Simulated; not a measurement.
# Au3Ge3La3, PBE: a self-consistent calculation at fixed positions

Program: an electronic-structure code (development build), plane waves with its own PAW datasets. The cell is a known structure type with other elements put in, at an estimated volume. It was generated, and needn't be a real material.

## Input

Lengths are in Å, energies in eV and positions fractional. Keys for the starting density, mixing and convergence are left out.

```yaml
crystal:
  lattice:
    - [7.361926, 0.0, 0.0]
    - [-3.680963, 6.375617, 0.0]
    - [0.0, 0.0, 4.111131]
  atoms:
    - { symbol: Au, position: [0.0, 0.0, 0.5] }
    - { symbol: Ge, position: [0.245, 0.0, 0.0] }
    - { symbol: Ge, position: [0.755, 0.755, 0.0] }
    - { symbol: Ge, position: [0.0, 0.245, 0.0] }
    - { symbol: Au, position: [0.3333, 0.6667, 0.0] }
    - { symbol: Au, position: [0.6667, 0.3333, 0.0] }
    - { symbol: La, position: [0.585, 0.0, 0.5] }
    - { symbol: La, position: [0.415, 0.415, 0.5] }
    - { symbol: La, position: [0.0, 0.585, 0.5] }
kpoints:
  mp_grid: { grid: [3, 3, 5], shift: [0.0, 0.0, 0.0] }
magnetization:
  spin_polarized: false
scf:
  occupations: { method: fermi_dirac }
  lower_state_search: "off"
hamiltonian:
  pseudopotentials: { kind: paw }
  xc: pbe
basis:
  ecutwfc: 420
```

## Result

- Free energy: -71088.7808 eV per cell, -7898.7534 eV per atom (its zero depends on the PAW datasets)
- Energy extrapolated to zero smearing: -71088.7002 eV per cell
- Valence electrons: 132
- k-points at the start of the run: 12
- Spin: not polarised

Electrons near each atom are the smooth valence density's integral over a sphere (radii in Å: Au 1.40, Ge 1.40, La 1.40). The spheres may overlap, only waves up to 11 Å⁻¹ are summed, and the values aren't ionic charges.

| Atom | Electrons |
|---|---|
| Au 1 | 18.00 |
| Ge 2 | 12.92 |
| Ge 3 | 12.92 |
| Ge 4 | 12.92 |
| Au 5 | 18.00 |
| Au 6 | 18.00 |
| La 7 | 8.33 |
| La 8 | 8.33 |
| La 9 | 8.33 |

Long-wave Fourier components of the smooth valence density, as the integral over the cell of the density times exp(-iG·r), in electrons:

| h k l | d, Å | Re | Im |
|---|---|---|---|
| 0 1 0 | 6.376 | 7.32 | 0.00 |
| 1 0 0 | 6.376 | 7.32 | 0.00 |
| 1 -1 0 | 6.376 | 7.30 | 0.00 |
| 0 0 1 | 4.111 | 29.8 | 0.00 |
| 1 1 0 | 3.681 | 24.2 | -10.5 |
| 1 -2 0 | 3.681 | 24.2 | -10.5 |
| 2 -1 0 | 3.681 | 24.2 | 10.5 |
| 0 1 1 | 3.455 | -11.5 | 0.00 |
| 0 1 -1 | 3.455 | -11.5 | 0.00 |
| 1 0 1 | 3.455 | -11.5 | 0.00 |
| 1 0 -1 | 3.455 | -11.5 | 0.00 |
| 1 -1 1 | 3.455 | -11.5 | 0.00 |
| 1 -1 -1 | 3.455 | -11.5 | 0.00 |
| 0 2 0 | 3.188 | -1.41 | 0.00 |

This state isn't known to be the ground state.
